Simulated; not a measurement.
# HoK7F8, PBE +U: a self-consistent calculation at fixed positions

Program: an electronic-structure code (development build), plane waves with its own PAW datasets. The cell is a crystal's, with a point defect. It was generated, and needn't be a real material.

## Input

Lengths are in Å, energies in eV and positions fractional. Keys for the starting density, mixing and convergence are left out.

```yaml
crystal:
  lattice:
    - [0.0, 5.38096028, 5.38096028]
    - [5.38096028, 0.0, 5.38096028]
    - [5.38096028, 5.38096028, 0.0]
  atoms:
    - { symbol: Ho, position: [0.0, 0.0, 0.0], spin: 4.0 }
    - { symbol: K, position: [0.0, 0.0, 0.5] }
    - { symbol: K, position: [0.0, 0.5, 0.0] }
    - { symbol: K, position: [0.0, 0.5, 0.5] }
    - { symbol: K, position: [0.5, 0.0, 0.0] }
    - { symbol: K, position: [0.5, 0.0, 0.5] }
    - { symbol: K, position: [0.5, 0.5, 0.0] }
    - { symbol: K, position: [0.5, 0.5, 0.5] }
    - { symbol: F, position: [0.25, 0.25, 0.25] }
    - { symbol: F, position: [0.253077244, 0.253077244, 0.746922756] }
    - { symbol: F, position: [0.253077244, 0.746922756, 0.253077244] }
    - { symbol: F, position: [0.253077244, 0.746922756, 0.746922756] }
    - { symbol: F, position: [0.746922756, 0.253077244, 0.253077244] }
    - { symbol: F, position: [0.746922756, 0.253077244, 0.746922756] }
    - { symbol: F, position: [0.746922756, 0.746922756, 0.253077244] }
    - { symbol: F, position: [0.75, 0.75, 0.75] }
kpoints:
  mp_grid: { grid: [3, 3, 3], shift: [0.0, 0.0, 0.0] }
magnetization:
  spin_polarized: true
scf:
  occupations: { method: gaussian, width: 0.0385 }
hamiltonian:
  pseudopotentials: { kind: paw }
  xc: pbe
  hubbard:
    projectors: all-electron-ortho-atomic
    sites: [{ species: Ho, l: f, u_eff: 4.46 }]
basis:
  ecutwfc: 420
total_charge: 2
```

## Result

- Free energy: -28581.7197 eV per cell, -1786.3575 eV per atom (its zero depends on the PAW datasets)
- Energy extrapolated to zero smearing: -28581.7162 eV per cell
- Valence electrons: 138
- k-points at the start of the run: 14 (the crystal's symmetry wasn't imposed)
- Spin: collinear
- Total spin moment of the cell: about 4.0 μB

Electrons near each atom are the smooth valence density's integral over a sphere (radii in Å: Ho 1.40, K 1.40, F 0.96). The spheres may overlap, only waves up to 11 Å⁻¹ are summed, and the values aren't ionic charges. The spin moments are the program's own, from other spheres that don't overlap.

| Atom | Electrons | Spin moment, μB |
|---|---|---|
| Ho 1 | 18.24 | 3.90 |
| K 2 | 7.85 | 0.00 |
| K 3 | 7.85 | 0.00 |
| K 4 | 7.85 | 0.00 |
| K 5 | 7.85 | 0.00 |
| K 6 | 7.85 | 0.00 |
| K 7 | 7.85 | 0.00 |
| K 8 | 7.84 | 0.00 |
| F 9 | 6.66 | 0.03 |
| F 10 | 6.64 | 0.00 |
| F 11 | 6.64 | 0.00 |
| F 12 | 6.64 | 0.00 |
| F 13 | 6.64 | 0.00 |
| F 14 | 6.64 | 0.00 |
| F 15 | 6.64 | 0.00 |
| F 16 | 6.66 | 0.03 |

Eigenvalues of the Hubbard occupation matrices (spin up; spin down):

- Ho 1 4f: 1.00 1.00 1.00 1.00 1.00 1.00 1.00; 0.00 0.01 0.01 0.09 1.00 1.00 1.00

Long-wave Fourier components of the smooth valence density, as its integral over the cell times exp(-iG·r), in electrons:

| h k l | d, Å | Re | Im |
|---|---|---|---|
| 0 0 1 | 6.213 | 9.57 | 0.00 |
| 0 1 0 | 6.213 | 9.57 | 0.00 |
| 1 0 0 | 6.213 | 9.57 | 0.00 |
| 1 1 1 | 6.213 | 9.57 | 0.00 |
| 0 1 1 | 5.381 | 9.84 | 0.00 |
| 1 0 1 | 5.381 | 9.84 | 0.00 |
| 1 1 0 | 5.381 | 9.84 | 0.00 |
| 1 2 1 | 3.805 | 9.18 | 0.00 |
| 2 1 1 | 3.805 | 9.18 | 0.00 |
| 0 1 -1 | 3.805 | 9.18 | 0.00 |
| 1 0 -1 | 3.805 | 9.18 | 0.00 |
| 1 1 2 | 3.805 | 9.18 | 0.00 |
| 1 -1 0 | 3.805 | 9.18 | 0.00 |
| 0 1 2 | 3.245 | 8.78 | 0.00 |

This state isn't known to be the ground state. An open f shell has many self-consistent states, and a run often ends in a higher one.
